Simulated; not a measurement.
# SnB2O6MgC, r2SCAN with spin-orbit coupling: a self-consistent calculation at fixed positions

Program: an electronic-structure code (development build), plane waves with its own PAW datasets. The cell is a crystal's, with a point defect. It was generated, and needn't be a real material.

## Input

Lengths are in Å, energies in eV and positions fractional. Keys for the starting density, mixing and convergence are left out.

```yaml
crystal:
  lattice:
    - [2.476817, 4.15922, 0.106826]
    - [-2.238883, 4.021849, 0.181299]
    - [-2.396935, 1.470702, 5.177216]
  atoms:
    - { symbol: Sn, position: [0.527696, 0.98604, 0.491465] }
    - { symbol: B, position: [0.260388, 0.465305, 0.831081] }
    - { symbol: B, position: [0.73036, 0.556275, 0.190187] }
    - { symbol: O, position: [0.50434, 0.215509, 0.731039] }
    - { symbol: O, position: [0.23398, 0.773199, 0.7387] }
    - { symbol: O, position: [0.946115, 0.516233, 0.757954] }
    - { symbol: O, position: [0.527204, 0.705047, 0.277449] }
    - { symbol: O, position: [0.75162, 0.22661, 0.281663] }
    - { symbol: O, position: [0.031301, 0.473466, 0.267405] }
    - { symbol: Mg, position: [0.032374, 0.97079, 0.021225] }
    - { symbol: C, position: [0.906371, 0.153085, 0.568626] }
kpoints:
  mp_grid: { grid: [5, 5, 4], shift: [0.5, 0.5, 0.5] }
magnetization:
  noncollinear: true
  spin_orbit: true
scf:
  occupations: { method: gaussian, width: 0.014 }
hamiltonian:
  pseudopotentials: { kind: paw_fr }
  xc: r2scan
basis:
  ecutwfc: 500
```

## Result

- Free energy: -11919.8826 eV per cell, -1083.6257 eV per atom (its zero depends on the PAW datasets)
- Energy extrapolated to zero smearing: -11919.8824 eV per cell
- Valence electrons: 70
- k-points at the start of the run: 50
- Spin: spinor wavefunctions, with every site's spin moment under 0.01 μB

Electrons near each atom are the smooth valence density's integral over a sphere (radii in Å: Sn 1.40, B 1.15, O 0.95, Mg 1.40, C 1.06). The spheres may overlap, only waves up to 11 Å⁻¹ are summed, and the values aren't ionic charges.

| Atom | Electrons |
|---|---|
| Sn 1 | 12.67 |
| B 2 | 5.49 |
| B 3 | 7.13 |
| O 4 | 5.81 |
| O 5 | 6.20 |
| O 6 | 5.92 |
| O 7 | 6.20 |
| O 8 | 6.11 |
| O 9 | 5.98 |
| Mg 10 | 9.16 |
| C 11 | 3.87 |

Long-wave Fourier components of the smooth valence density, as its integral over the cell times exp(-iG·r), in electrons:

| h k l | d, Å | Re | Im |
|---|---|---|---|
| 0 0 1 | 5.080 | -7.12 | -0.27 |
| 1 0 0 | 4.044 | 0.26 | 3.52 |
| 0 1 1 | 3.908 | -3.80 | 4.74 |
| 1 1 0 | 3.871 | -0.49 | -0.93 |
| 1 1 1 | 3.707 | 3.41 | -0.39 |
| 1 0 -1 | 3.660 | 5.75 | -6.09 |
| 0 1 0 | 3.436 | 6.15 | -0.31 |
| 0 1 2 | 2.843 | 23.0 | -3.20 |
| 1 0 1 | 2.826 | 21.6 | -4.08 |
| 1 1 -1 | 2.690 | 19.1 | 0.90 |
| 0 0 2 | 2.540 | -10.0 | 0.39 |
| 1 1 2 | 2.529 | 1.34 | -2.93 |
| 1 0 -2 | 2.457 | 0.73 | 1.90 |
| 2 1 0 | 2.418 | 9.49 | -3.88 |

A later search on this cell and these settings reached a lower state, so the state above isn't the ground state.
